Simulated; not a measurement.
# SnLi2Hg, PBE: a self-consistent calculation at fixed positions

Program: an electronic-structure code (development build), plane waves with its own PAW datasets. The cell is a known structure type with other elements put in, then strained and with its atoms displaced. It was generated, and needn't be a real material.

## Input

Lengths are in Å, energies in eV and positions fractional. Keys for the starting density, mixing and convergence are left out.

```yaml
crystal:
  lattice:
    - [-0.011594, 3.388031, 3.362542]
    - [3.346222, -0.0006, 3.351547]
    - [3.368097, 3.398912, -0.022475]
  atoms:
    - { symbol: Sn, position: [0.013486, 0.064311, 0.944547] }
    - { symbol: Li, position: [0.533286, 0.441482, 0.496215] }
    - { symbol: Li, position: [0.188312, 0.270537, 0.288028] }
    - { symbol: Hg, position: [0.779883, 0.673569, 0.728734] }
kpoints:
  mp_grid: { grid: [5, 5, 5], shift: [0.0, 0.5, 0.5] }
magnetization:
  spin_polarized: false
scf:
  occupations: { method: fermi_dirac }
  lower_state_search: "off"
hamiltonian:
  pseudopotentials: { kind: paw }
  xc: pbe
basis:
  ecutwfc: 420
```

## Result

- Free energy: -20247.1992 eV per cell, -5061.7998 eV per atom (its zero depends on the PAW datasets)
- Energy extrapolated to zero smearing: -20247.1896 eV per cell
- Valence electrons: 40
- k-points at the start of the run: 63
- Spin: not polarised

Electrons near each atom are the smooth valence density's integral over a sphere (radii in Å: Sn 1.40, Li 1.40, Hg 1.40). The spheres may overlap, only waves up to 11 Å⁻¹ are summed, and the values aren't ionic charges.

| Atom | Electrons |
|---|---|
| Sn 1 | 12.48 |
| Li 2 | 2.63 |
| Li 3 | 2.73 |
| Hg 4 | 18.79 |

Long-wave Fourier components of the smooth valence density, as its integral over the cell times exp(-iG·r), in electrons:

| h k l | d, Å | Re | Im |
|---|---|---|---|
| 0 0 1 | 3.918 | 4.71 | 16.1 |
| 1 0 0 | 3.902 | 11.5 | 12.3 |
| 0 1 0 | 3.884 | 0.01 | 6.47 |
| 1 1 1 | 3.884 | 13.8 | -13.2 |
| 1 0 1 | 3.394 | -4.99 | 2.43 |
| 1 1 0 | 3.368 | -5.10 | -8.36 |
| 0 1 1 | 3.363 | -2.20 | -6.88 |
| 0 1 -1 | 2.395 | 17.1 | -0.25 |
| 1 1 2 | 2.392 | 17.8 | 6.56 |
| 1 0 -1 | 2.392 | 18.1 | -5.24 |
| 2 1 1 | 2.387 | 19.0 | 1.50 |
| 1 -1 0 | 2.385 | 16.6 | -4.19 |
| 1 2 1 | 2.368 | 14.4 | 5.09 |
| 1 0 2 | 2.049 | 3.62 | -3.17 |

This state isn't known to be the ground state.
